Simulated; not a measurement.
# Sm2O6Li2, a composed functional +U: a self-consistent calculation at fixed positions

Program: an electronic-structure code (development build), plane waves with its own PAW datasets. The cell is a known structure type with other elements put in, at an estimated volume. It was generated, and needn't be a real material.

## Input

Lengths are in Å, energies in eV and positions fractional. Keys for the starting density, mixing and convergence are left out.

```yaml
crystal:
  lattice:
    - [5.62820527, 0.0, 0.0]
    - [-2.81410314, 4.87417062, 0.0]
    - [-2.81410314, 1.6247232, 5.01706218]
  atoms:
    - { symbol: Sm, position: [0.0013, 0.9987, 0.0039] }
    - { symbol: Sm, position: [0.5013, 0.4987, 0.5039] }
    - { symbol: O, position: [0.1203, 0.2742, 0.2103] }
    - { symbol: O, position: [0.7258, 0.6358, 0.2103] }
    - { symbol: O, position: [0.3642, 0.8797, 0.2103] }
    - { symbol: O, position: [0.2258, 0.3797, 0.7103] }
    - { symbol: O, position: [0.8642, 0.7742, 0.7103] }
    - { symbol: O, position: [0.6203, 0.1358, 0.7103] }
    - { symbol: Li, position: [0.282, 0.718, 0.846] }
    - { symbol: Li, position: [0.782, 0.218, 0.346] }
kpoints:
  mp_grid: { grid: [4, 4, 4], shift: [0.0, 0.0, 0.0] }
magnetization:
  spin_polarized: false
scf:
  occupations: { method: fermi_dirac }
hamiltonian:
  pseudopotentials: { kind: paw }
  xc: { exchange: { pbe: 0.67, slater: 0.33 }, correlation: lyp }
  hubbard:
    projectors: all-electron-ortho-atomic
    sites: [{ species: Sm, l: f, u_eff: 3.49 }]
basis:
  ecutwfc: 420
```

## Result

- Free energy: -20065.9769 eV per cell, -2006.5977 eV per atom (its zero depends on the PAW datasets)
- Energy extrapolated to zero smearing: -20065.8923 eV per cell
- Valence electrons: 74
- k-points at the start of the run: 36 (the crystal's symmetry wasn't imposed)
- Spin: not polarised

Electrons near each atom are the smooth valence density's integral over a sphere (radii in Å: Sm 1.40, O 0.95, Li 1.40). The spheres may overlap, only waves up to 11 Å⁻¹ are summed, and the values aren't ionic charges.

| Atom | Electrons |
|---|---|
| Sm 1 | 14.07 |
| Sm 2 | 14.07 |
| O 3 | 5.58 |
| O 4 | 5.57 |
| O 5 | 5.57 |
| O 6 | 5.57 |
| O 7 | 5.58 |
| O 8 | 5.57 |
| Li 9 | 2.64 |
| Li 10 | 2.64 |

Eigenvalues of the Hubbard occupation matrices (for one spin):

- Sm 1 4f: 0.04 0.05 0.06 0.22 0.33 0.85 0.99
- Sm 2 4f: 0.04 0.05 0.06 0.27 0.36 0.78 0.99

Long-wave Fourier components of the smooth valence density, as its integral over the cell times exp(-iG·r), in electrons:

| h k l | d, Å | Re | Im |
|---|---|---|---|
| 0 1 1 | 4.091 | 22.2 | 3.27 |
| 1 -1 0 | 4.091 | 22.2 | 3.27 |
| 1 0 -1 | 4.091 | 22.2 | -3.27 |
| 0 1 -1 | 2.978 | 15.4 | 3.52 |
| 1 -1 -2 | 2.978 | 15.3 | 3.53 |
| 1 0 1 | 2.978 | 15.4 | -3.53 |
| 1 -2 -1 | 2.814 | 7.57 | 0.01 |
| 1 1 0 | 2.814 | 7.57 | 0.01 |
| 2 -1 -1 | 2.814 | 7.57 | -0.01 |
| 1 -1 1 | 2.561 | 0.02 | 0.01 |
| 0 0 2 | 2.509 | -7.60 | -8.70 |
| 1 -2 0 | 2.454 | -17.5 | -4.47 |
| 1 -2 -2 | 2.454 | 17.5 | -4.47 |
| 1 1 -1 | 2.454 | 17.5 | -4.47 |

This state isn't known to be the ground state.
